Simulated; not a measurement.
# ReCl6Rb2, LDA with spin-orbit coupling: a self-consistent calculation at fixed positions

Program: an electronic-structure code (development build), plane waves with its own PAW datasets. The cell is a known structure type with other elements put in, then strained and with its atoms displaced. It was generated, and needn't be a real material.

## Input

Lengths are in Å, energies in eV and positions fractional. Keys for the starting density, mixing and convergence are left out.

```yaml
crystal:
  lattice:
    - [3.367739, 5.949964, -0.0035]
    - [-3.470859, 6.009501, 0.057548]
    - [-0.04806, 0.024566, 5.41282]
  atoms:
    - { symbol: Re, position: [0.002888, 0.997126, 0.018058] }
    - { symbol: Cl, position: [0.318756, 0.897366, 0.246938] }
    - { symbol: Cl, position: [0.838407, 0.312098, 0.233554] }
    - { symbol: Cl, position: [0.841406, 0.848868, 0.250848] }
    - { symbol: Cl, position: [0.125733, 0.170843, 0.772893] }
    - { symbol: Cl, position: [0.161385, 0.665302, 0.771473] }
    - { symbol: Cl, position: [0.689309, 0.160214, 0.727532] }
    - { symbol: Rb, position: [0.330304, 0.325033, 0.294412] }
    - { symbol: Rb, position: [0.683691, 0.66661, 0.69393] }
kpoints:
  mp_grid: { grid: [3, 3, 4], shift: [0.0, 0.5, 0.0] }
magnetization:
  noncollinear: true
  spin_orbit: true
scf:
  occupations: { method: fermi_dirac }
hamiltonian:
  pseudopotentials: { kind: paw_fr }
  xc: lda
basis:
  ecutwfc: 420
```

## Result

- Free energy: -23250.9646 eV per cell, -2583.4405 eV per atom (its zero depends on the PAW datasets)
- Energy extrapolated to zero smearing: -23250.8629 eV per cell
- Valence electrons: 75
- k-points at the start of the run: 19
- Spin: spinor wavefunctions, with every site's spin moment under 0.01 μB

Electrons near each atom are the smooth valence density's integral over a sphere (radii in Å: Re 1.40, Cl 1.28, Rb 1.40). The spheres may overlap, only waves up to 11 Å⁻¹ are summed, and the values aren't ionic charges.

| Atom | Electrons |
|---|---|
| Re 1 | 14.01 |
| Cl 2 | 6.30 |
| Cl 3 | 6.32 |
| Cl 4 | 6.31 |
| Cl 5 | 6.35 |
| Cl 6 | 6.21 |
| Cl 7 | 6.22 |
| Rb 8 | 7.45 |
| Rb 9 | 7.44 |

Long-wave Fourier components of the smooth valence density, as its integral over the cell times exp(-iG·r), in electrons:

| h k l | d, Å | Re | Im |
|---|---|---|---|
| 0 1 0 | 5.980 | 14.7 | -2.18 |
| 1 1 0 | 5.979 | 11.5 | -0.51 |
| 1 0 0 | 5.892 | 15.1 | 0.92 |
| 0 0 1 | 5.412 | 9.30 | -1.57 |
| 0 1 1 | 4.053 | 8.53 | -3.81 |
| 1 1 1 | 4.030 | 13.3 | -0.55 |
| 1 0 -1 | 4.008 | 15.9 | -2.20 |
| 1 1 -1 | 3.995 | 11.1 | -1.16 |
| 0 1 -1 | 3.974 | 14.2 | 3.70 |
| 1 0 1 | 3.964 | 10.1 | -1.68 |
| 1 2 0 | 3.470 | 9.93 | -3.75 |
| 1 -1 0 | 3.418 | 11.0 | -0.32 |
| 2 1 0 | 3.418 | 11.2 | 0.59 |
| 0 2 0 | 2.990 | -4.10 | -0.03 |

A later search on this cell and these settings reached a lower state, so the state above isn't the ground state.
